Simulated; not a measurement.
# Mo2W, a composed functional: a self-consistent calculation at fixed positions

Program: an electronic-structure code (development build), plane waves with its own PAW datasets. The cell is a known structure type with other elements put in, at an estimated volume. It was generated, and needn't be a real material.

## Input

Lengths are in Å, energies in eV and positions fractional. Keys for the starting density, mixing and convergence are left out.

```yaml
crystal:
  lattice:
    - [0.0, 3.23609214, 0.0]
    - [3.23609214, 0.0, 0.0]
    - [1.61804557, 1.61804557, -3.94210512]
  atoms:
    - { symbol: Mo, position: [0.3347, 0.3347, 0.3306] }
    - { symbol: Mo, position: [0.6653, 0.6653, 0.6694] }
    - { symbol: W, position: [0.0, 0.0, 0.0] }
kpoints:
  mp_grid: { grid: [6, 6, 5], shift: [0.0, 0.0, 0.5] }
magnetization:
  spin_polarized: false
scf:
  occupations: { method: gaussian, width: 0.2815 }
  lower_state_search: "off"
hamiltonian:
  pseudopotentials: { kind: paw }
  xc: { exchange: b88, correlation: lyp }
basis:
  ecutwfc: 420
```

## Result

- Free energy: -20344.4019 eV per cell, -6781.4673 eV per atom (its zero depends on the PAW datasets)
- Energy extrapolated to zero smearing: -20344.3470 eV per cell
- Valence electrons: 42
- k-points at the start of the run: 55
- Spin: not polarised

Electrons near each atom are the smooth valence density's integral over a sphere (radii in Å: Mo 1.40, W 1.40). The spheres may overlap, only waves up to 11 Å⁻¹ are summed, and the values aren't ionic charges.

| Atom | Electrons |
|---|---|
| Mo 1 | 13.41 |
| Mo 2 | 13.41 |
| W 3 | 13.14 |

Long-wave Fourier components of the smooth valence density, as its integral over the cell times exp(-iG·r), in electrons:

| h k l | d, Å | Re | Im |
|---|---|---|---|
| 0 1 0 | 2.994 | -0.51 | 0.00 |
| 0 1 1 | 2.994 | -0.51 | 0.00 |
| 1 0 0 | 2.994 | -0.51 | 0.00 |
| 1 0 1 | 2.994 | -0.51 | 0.00 |
| 1 1 1 | 2.288 | 16.1 | 0.00 |
| 1 -1 0 | 2.288 | 16.1 | 0.00 |
| 0 1 -1 | 2.040 | 13.0 | 0.00 |
| 1 0 -1 | 2.040 | 13.0 | 0.00 |
| 0 1 2 | 2.040 | 13.0 | 0.00 |
| 1 0 2 | 2.040 | 13.0 | 0.00 |
| 1 1 0 | 1.979 | -0.33 | 0.00 |
| 1 1 2 | 1.979 | -0.33 | 0.00 |
| 1 -1 1 | 1.979 | -0.33 | 0.00 |
| 1 -1 -1 | 1.979 | -0.33 | 0.00 |

This state isn't known to be the ground state.
